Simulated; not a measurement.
# Fe2O4, PBE: a self-consistent calculation at fixed positions

Program: an electronic-structure code (development build), plane waves with its own PAW datasets. The cell is a known structure type with other elements put in, at an estimated volume. It was generated, and needn't be a real material.

## Input

Lengths are in Å, energies in eV and positions fractional. Keys for the starting density, mixing and convergence are left out.

```yaml
crystal:
  lattice:
    - [4.44757996, 0.0, 0.0]
    - [0.0, 4.44757996, 0.0]
    - [0.0, 0.0, 2.92362415]
  symmetry: { detect: false, time_reversal: true }
  atoms:
    - { symbol: Fe, position: [0.0, 0.0, 0.0], spin: 4.0 }
    - { symbol: Fe, position: [0.5, 0.5, 0.5], spin: 4.0 }
    - { symbol: O, position: [0.304, 0.304, 0.0] }
    - { symbol: O, position: [0.696, 0.696, 0.0] }
    - { symbol: O, position: [0.804, 0.196, 0.5] }
    - { symbol: O, position: [0.196, 0.804, 0.5] }
kpoints:
  mp_grid: { grid: [4, 4, 6], shift: [0.0, 0.0, 0.5] }
magnetization:
  spin_polarized: true
scf:
  occupations: { method: fermi_dirac }
hamiltonian:
  pseudopotentials: { kind: paw }
  xc: pbe
basis:
  ecutwfc: 420
```

## Result

- Free energy: -11228.0422 eV per cell, -1871.3404 eV per atom (its zero depends on the PAW datasets)
- Energy extrapolated to zero smearing: -11227.9772 eV per cell
- Valence electrons: 56
- k-points at the start of the run: 48
- Spin: collinear
- Total spin moment of the cell: about 0.0 μB

Electrons near each atom are the smooth valence density's integral over a sphere (radii in Å: Fe 1.40, O 0.95). The spheres may overlap, only waves up to 11 Å⁻¹ are summed, and the values aren't ionic charges. The spin moments are the program's own, from other spheres that don't overlap.

| Atom | Electrons | Spin moment, μB |
|---|---|---|
| Fe 1 | 16.75 | 1.62 |
| Fe 2 | 16.75 | -1.62 |
| O 3 | 5.64 | -0.04 |
| O 4 | 5.64 | -0.04 |
| O 5 | 5.64 | 0.04 |
| O 6 | 5.64 | 0.04 |

Long-wave Fourier components of the smooth valence density, as its integral over the cell times exp(-iG·r), in electrons:

| h k l | d, Å | Re | Im |
|---|---|---|---|
| 1 1 0 | 3.145 | 24.9 | 0.00 |
| 1 -1 0 | 3.145 | 24.9 | 0.00 |
| 0 1 1 | 2.443 | 14.7 | 0.00 |
| 0 1 -1 | 2.443 | 14.7 | 0.00 |
| 1 0 1 | 2.443 | 14.7 | 0.00 |
| 1 0 -1 | 2.443 | 14.7 | 0.00 |
| 0 2 0 | 2.224 | 7.83 | 0.00 |
| 2 0 0 | 2.224 | 7.83 | 0.00 |
| 1 1 1 | 2.141 | -11.6 | 0.00 |
| 1 1 -1 | 2.141 | -11.6 | 0.00 |
| 1 -1 1 | 2.141 | 11.6 | 0.00 |
| 1 -1 -1 | 2.141 | 11.6 | 0.00 |
| 1 2 0 | 1.989 | 7.08 | 0.00 |
| 1 -2 0 | 1.989 | -7.08 | 0.00 |

This state isn't known to be the ground state.
